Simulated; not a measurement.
# BiV, a composed functional: a self-consistent calculation at fixed positions

Program: an electronic-structure code (development build), plane waves with its own PAW datasets. The cell is a known structure type with other elements put in, at an estimated volume. It was generated, and needn't be a real material.

## Input

Lengths are in Å, energies in eV and positions fractional. Keys for the starting density, mixing and convergence are left out.

```yaml
crystal:
  lattice:
    - [4.346046, 0.0, 0.0]
    - [0.0, 4.346046, 0.0]
    - [0.0, 0.0, 4.346046]
  atoms:
    - { symbol: Bi, position: [0.0, 0.0, 0.0] }
    - { symbol: V, position: [0.5, 0.5, 0.5], spin: 2.0 }
kpoints:
  mp_grid: { grid: [3, 3, 3], shift: [0, 0, 0] }
magnetization:
  spin_polarized: true
scf:
  occupations: { method: fermi_dirac }
hamiltonian:
  pseudopotentials: { kind: paw }
  xc: { preset: r2scan0, exx: 0.111 }
basis:
  ecutwfc: 500
```

## Result

The hybrid ran on the mesh above. Its free energy and density were then corrected to a 4×4×4 mesh, by adding the change that an r2SCAN run showed between the two meshes.

- Free energy: -15323.7339 eV per cell, -7661.8669 eV per atom (its zero depends on the PAW datasets)
- Valence electrons: 28
- Spin: collinear
- Total spin moment of the cell: about 3.5 μB

Electrons near each atom are the smooth valence density's integral over a sphere (radii in Å: Bi 1.40, V 1.40). The spheres may overlap, only waves up to 11 Å⁻¹ are summed, and the values aren't ionic charges. The spin moments are the program's own, from other spheres that don't overlap.

| Atom | Electrons | Spin moment, μB |
|---|---|---|
| Bi 1 | 12.65 | 0.14 |
| V 2 | 11.43 | 3.55 |

Long-wave Fourier components of the smooth valence density, as its integral over the cell times exp(-iG·r), in electrons:

| h k l | d, Å | Re | Im |
|---|---|---|---|
| 0 0 1 | 4.346 | 0.62 | 0.00 |
| 0 1 0 | 4.346 | 0.60 | 0.00 |
| 1 0 0 | 4.346 | 0.62 | 0.00 |
| 0 1 1 | 3.073 | 16.5 | 0.00 |
| 0 1 -1 | 3.073 | 16.4 | 0.00 |
| 1 0 1 | 3.073 | 16.4 | 0.00 |
| 1 0 -1 | 3.073 | 16.5 | 0.00 |
| 1 1 0 | 3.073 | 16.5 | 0.00 |
| 1 -1 0 | 3.073 | 16.4 | 0.00 |
| 1 1 1 | 2.509 | -1.14 | 0.00 |
| 1 1 -1 | 2.509 | -1.15 | 0.00 |
| 1 -1 1 | 2.509 | -0.95 | 0.00 |
| 1 -1 -1 | 2.509 | -1.15 | 0.00 |
| 0 0 2 | 2.173 | 11.6 | 0.00 |

This state isn't known to be the ground state.
